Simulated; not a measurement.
# Sn4Zr2, PBE0: a self-consistent calculation at fixed positions

Program: an electronic-structure code (development build), plane waves with its own PAW datasets. The cell is a known structure type with other elements put in, then strained and with its atoms displaced. It was generated, and needn't be a real material.

## Input

Lengths are in Å, energies in eV and positions fractional. Keys for the starting density, mixing and convergence are left out.

```yaml
crystal:
  lattice:
    - [-0.076706, 4.12304, 4.102486]
    - [4.192587, -0.009987, 4.035767]
    - [4.1765, 4.040234, 0.0061]
  atoms:
    - { symbol: Sn, position: [0.610215, 0.624713, 0.681987] }
    - { symbol: Sn, position: [0.151065, 0.564618, 0.657542] }
    - { symbol: Sn, position: [0.549871, 0.654156, 0.132203] }
    - { symbol: Sn, position: [0.666599, 0.079539, 0.68704] }
    - { symbol: Zr, position: [0.025781, 0.046842, 0.029228] }
    - { symbol: Zr, position: [0.253421, 0.247465, 0.225383] }
kpoints:
  mp_grid: { grid: [2, 2, 2], shift: [0, 0, 0] }
magnetization:
  spin_polarized: false
scf:
  occupations: { method: fermi_dirac }
hamiltonian:
  pseudopotentials: { kind: paw }
  xc: pbe0
basis:
  ecutwfc: 420
```

## Result

The hybrid ran on the mesh above. Its free energy and density were then corrected to a 4×4×4 mesh, by adding the change that a PBE run showed between the two meshes.

- Free energy: -32478.8707 eV per cell, -5413.1451 eV per atom (its zero depends on the PAW datasets)
- Valence electrons: 80
- k-points at the start of the run: 8
- Spin: not polarised

Electrons near each atom are the smooth valence density's integral over a sphere (radii in Å: Sn 1.40, Zr 1.40). The spheres may overlap, only waves up to 11 Å⁻¹ are summed, and the values aren't ionic charges.

| Atom | Electrons |
|---|---|
| Sn 1 | 12.47 |
| Sn 2 | 12.44 |
| Sn 3 | 12.60 |
| Sn 4 | 12.45 |
| Zr 5 | 9.94 |
| Zr 6 | 9.87 |

Long-wave Fourier components of the smooth valence density, as its integral over the cell times exp(-iG·r), in electrons:

| h k l | d, Å | Re | Im |
|---|---|---|---|
| 1 0 0 | 4.848 | -9.57 | 0.76 |
| 0 1 0 | 4.744 | -5.92 | 4.54 |
| 1 1 1 | 4.732 | -8.19 | -12.8 |
| 0 0 1 | 4.720 | 2.63 | 10.9 |
| 0 1 1 | 4.222 | 0.81 | -4.66 |
| 1 0 1 | 4.085 | -9.71 | -2.93 |
| 1 1 0 | 4.065 | 0.60 | -3.28 |
| 1 -1 0 | 2.969 | 12.2 | 14.6 |
| 1 0 -1 | 2.950 | 11.6 | -0.79 |
| 1 2 1 | 2.908 | 8.30 | 2.63 |
| 2 1 1 | 2.907 | 5.99 | -0.23 |
| 1 1 2 | 2.904 | 8.28 | -6.29 |
| 0 1 -1 | 2.857 | 10.9 | 1.84 |
| 1 -1 -1 | 2.560 | 15.8 | 13.7 |

This state isn't known to be the ground state.
